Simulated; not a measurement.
# As2Ge2, a composed functional: a self-consistent calculation at fixed positions

Program: an electronic-structure code (development build), plane waves with its own PAW datasets. The cell is a known structure type with other elements put in, at an estimated volume. It was generated, and needn't be a real material.

## Input

Lengths are in Å, energies in eV and positions fractional. Keys for the starting density, mixing and convergence are left out.

```yaml
crystal:
  lattice:
    - [4.010965, 0.0, 0.0]
    - [2.005482, -5.000211, 0.0]
    - [0.0, 0.0, -3.672938]
  atoms:
    - { symbol: As, position: [0.1413, 0.7174, 0.75] }
    - { symbol: As, position: [0.8587, 0.2826, 0.25] }
    - { symbol: Ge, position: [0.422, 0.156, 0.75] }
    - { symbol: Ge, position: [0.578, 0.844, 0.25] }
kpoints:
  mp_grid: { grid: [3, 2, 3], shift: [0, 0, 0] }
magnetization:
  spin_polarized: false
scf:
  occupations: { method: methfessel_paxton, width: 0.0144 }
hamiltonian:
  pseudopotentials: { kind: paw }
  xc:
    exchange: pbe
    correlation: pbe
    exx: { coeff: 0.189, omega: 0.261 }
basis:
  ecutwfc: 420
```

## Result

The hybrid ran on the mesh above. Its free energy and density were then corrected to a 5×4×5 mesh, by adding the change that a PBE run showed between the two meshes.

- Free energy: -18302.6796 eV per cell, -4575.6699 eV per atom (its zero depends on the PAW datasets)
- Valence electrons: 58
- k-points at the start of the run: 8
- Spin: not polarised

Electrons near each atom are the smooth valence density's integral over a sphere (radii in Å: As 1.40, Ge 1.40). The spheres may overlap, only waves up to 11 Å⁻¹ are summed, and the values aren't ionic charges.

| Atom | Electrons |
|---|---|
| As 1 | 13.83 |
| As 2 | 13.83 |
| Ge 3 | 13.07 |
| Ge 4 | 13.07 |

Long-wave Fourier components of the smooth valence density, as its integral over the cell times exp(-iG·r), in electrons:

| h k l | d, Å | Re | Im |
|---|---|---|---|
| 0 1 0 | 5.000 | 8.10 | 0.00 |
| 1 0 0 | 3.723 | -4.68 | 0.00 |
| 1 1 0 | 3.723 | -4.70 | 0.00 |
| 0 1 1 | 2.960 | -3.56 | 0.00 |
| 0 1 -1 | 2.960 | 3.56 | 0.00 |
| 1 0 1 | 2.615 | 22.3 | 0.00 |
| 1 0 -1 | 2.615 | -22.3 | 0.00 |
| 1 1 1 | 2.615 | -22.3 | 0.00 |
| 1 1 -1 | 2.615 | 22.3 | 0.00 |
| 1 2 0 | 2.564 | -17.7 | 0.00 |
| 1 -1 0 | 2.564 | -17.6 | 0.00 |
| 0 2 0 | 2.500 | -22.5 | 0.00 |
| 1 2 1 | 2.102 | -22.0 | 0.00 |
| 1 2 -1 | 2.102 | 22.0 | 0.00 |

This state isn't known to be the ground state.
